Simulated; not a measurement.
# F3TiLa, a composed functional: a self-consistent calculation at fixed positions

Program: an electronic-structure code (development build), plane waves with its own PAW datasets. The cell is a known structure type with other elements put in, then strained and with its atoms displaced. It was generated, and needn't be a real material.

## Input

Lengths are in Å, energies in eV and positions fractional. Keys for the starting density, mixing and convergence are left out.

```yaml
crystal:
  lattice:
    - [4.118833, -0.031935, 0.120628]
    - [-0.031935, 4.081835, 0.018414]
    - [0.120628, 0.018414, 4.132726]
  atoms:
    - { symbol: F, position: [0.495925, 0.483002, 0.996568], spin: 0.0 }
    - { symbol: F, position: [0.008662, 0.506611, 0.475607], spin: 0.0 }
    - { symbol: F, position: [0.510262, 0.031272, 0.49541], spin: 0.0 }
    - { symbol: Ti, position: [0.501526, 0.479427, 0.502143], spin: 1.0 }
    - { symbol: La, position: [0.014956, 0.996823, 0.987888], spin: 0.0 }
kpoints:
  mp_grid: { grid: [3, 3, 3], shift: [0, 0, 0] }
magnetization:
  spin_polarized: true
scf:
  occupations: { method: fermi_dirac }
hamiltonian:
  pseudopotentials: { kind: paw }
  xc:
    exchange: pbe
    correlation: pbe
    exx: { coeff: 0.146, omega: 0.203 }
basis:
  ecutwfc: 420
```

## Result

The hybrid ran on the mesh above. Its free energy and density were then corrected to a 5×5×4 mesh, by adding the change that a PBE run showed between the two meshes.

- Free energy: -11179.3087 eV per cell, -2235.8617 eV per atom (its zero depends on the PAW datasets)
- Valence electrons: 44
- k-points at the start of the run: 14
- Spin: collinear
- Total spin moment of the cell: about 3.9 μB

Electrons near each atom are the smooth valence density's integral over a sphere (radii in Å: F 0.96, Ti 1.40, La 1.40). The spheres may overlap, only waves up to 11 Å⁻¹ are summed, and the values aren't ionic charges. The spin moments are the program's own, from other spheres that don't overlap.

| Atom | Electrons | Spin moment, μB |
|---|---|---|
| F 1 | 6.77 | 0.07 |
| F 2 | 6.77 | 0.07 |
| F 3 | 6.81 | 0.06 |
| Ti 4 | 11.71 | 1.21 |
| La 5 | 8.25 | 0.54 |

Long-wave Fourier components of the smooth valence density, as its integral over the cell times exp(-iG·r), in electrons:

| h k l | d, Å | Re | Im |
|---|---|---|---|
| 0 0 1 | 4.127 | -8.95 | -0.37 |
| 1 0 0 | 4.113 | -9.03 | -0.60 |
| 0 1 0 | 4.081 | -9.03 | -2.62 |
| 1 0 1 | 3.003 | 6.04 | -1.23 |
| 1 -1 0 | 2.921 | 5.66 | -2.52 |
| 0 1 1 | 2.916 | 5.73 | 2.02 |
| 0 1 -1 | 2.888 | 5.58 | 0.54 |
| 1 1 0 | 2.874 | 5.64 | 3.19 |
| 1 0 -1 | 2.832 | 5.41 | 0.00 |
| 1 -1 1 | 2.424 | 10.6 | 2.03 |
| 1 1 1 | 2.413 | 10.5 | -0.77 |
| 1 -1 -1 | 2.346 | 10.2 | -0.46 |
| 1 1 -1 | 2.308 | 9.80 | -3.08 |
| 0 0 2 | 2.064 | 19.0 | 1.78 |

This state isn't known to be the ground state.
